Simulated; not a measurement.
# Sr2V2O6, a composed functional: a self-consistent calculation at fixed positions

Program: an electronic-structure code (development build), plane waves with its own PAW datasets. The cell matches entry 1512118 of the Crystallography Open Database, at 1.012 times its volume per atom.

## Input

Lengths are in Å, energies in eV and positions fractional. Keys for the starting density, mixing and convergence are left out.

```yaml
crystal:
  lattice:
    - [3.857859, 0.0, 3.857859]
    - [0.0, 3.857859, 0.0]
    - [3.857859, 0.0, -3.857859]
  atoms:
    - { symbol: Sr, position: [0.0, 0.5, 0.5] }
    - { symbol: Sr, position: [0.5, 0.5, 0.0] }
    - { symbol: V, position: [0.0, 0.0, 0.0], spin: 2.0 }
    - { symbol: V, position: [0.5, 0.0, 0.5], spin: -2.0 }
    - { symbol: O, position: [0.25, 0.0, 0.25] }
    - { symbol: O, position: [0.75, 0.0, 0.75] }
    - { symbol: O, position: [0.0, 0.5, 0.0] }
    - { symbol: O, position: [0.5, 0.5, 0.5] }
    - { symbol: O, position: [0.25, 0.0, 0.75] }
    - { symbol: O, position: [0.75, 0.0, 0.25] }
kpoints:
  mp_grid: { grid: [4, 5, 4], shift: [0.5, 0.5, 0.5] }
magnetization:
  spin_polarized: true
scf:
  occupations: { method: fermi_dirac, width: 0.1155 }
hamiltonian:
  pseudopotentials: { kind: paw }
  xc:
    exchange: { pbe: { weight: 1.0, kappa: 1.291, mu: 0.2313 } }
    correlation: { pbe: { weight: 1.0, beta: 0.078 } }
basis:
  ecutwfc: 420
```

## Result

- Free energy: -16370.8381 eV per cell, -1637.0838 eV per atom (its zero depends on the PAW datasets)
- Energy extrapolated to zero smearing: -16370.7757 eV per cell
- Valence electrons: 82
- k-points at the start of the run: 9
- Spin: collinear
- Total spin moment of the cell: about 0.0 μB

Electrons near each atom are the smooth valence density's integral over a sphere (radii in Å: Sr 1.40, V 1.40, O 0.95). The spheres may overlap, only waves up to 11 Å⁻¹ are summed, and the values aren't ionic charges. The spin moments are the program's own, from other spheres that don't overlap.

| Atom | Electrons | Spin moment, μB |
|---|---|---|
| Sr 1 | 8.08 | 0.00 |
| Sr 2 | 8.08 | 0.00 |
| V 3 | 13.43 | 0.22 |
| V 4 | 13.43 | -0.22 |
| O 5 | 5.74 | 0.00 |
| O 6 | 5.74 | 0.00 |
| O 7 | 5.74 | -0.01 |
| O 8 | 5.74 | 0.01 |
| O 9 | 5.74 | 0.00 |
| O 10 | 5.74 | 0.00 |

Long-wave Fourier components of the smooth valence density, as its integral over the cell times exp(-iG·r), in electrons:

| h k l | d, Å | Re | Im |
|---|---|---|---|
| 0 1 0 | 3.858 | 17.3 | 0.00 |
| 1 0 1 | 3.858 | 17.3 | 0.00 |
| 1 0 -1 | 3.858 | 17.3 | 0.00 |
| 0 0 2 | 2.728 | 15.0 | 0.00 |
| 1 1 1 | 2.728 | 15.0 | 0.00 |
| 1 1 -1 | 2.728 | 15.0 | 0.00 |
| 1 -1 1 | 2.728 | 15.0 | 0.00 |
| 1 -1 -1 | 2.728 | 15.0 | 0.00 |
| 2 0 0 | 2.728 | 15.0 | 0.00 |
| 0 1 2 | 2.227 | -14.1 | 0.00 |
| 0 1 -2 | 2.227 | -14.1 | 0.00 |
| 2 1 0 | 2.227 | -14.1 | 0.00 |
| 2 -1 0 | 2.227 | -14.1 | 0.00 |
| 0 2 0 | 1.929 | 32.2 | 0.00 |

This state isn't known to be the ground state.
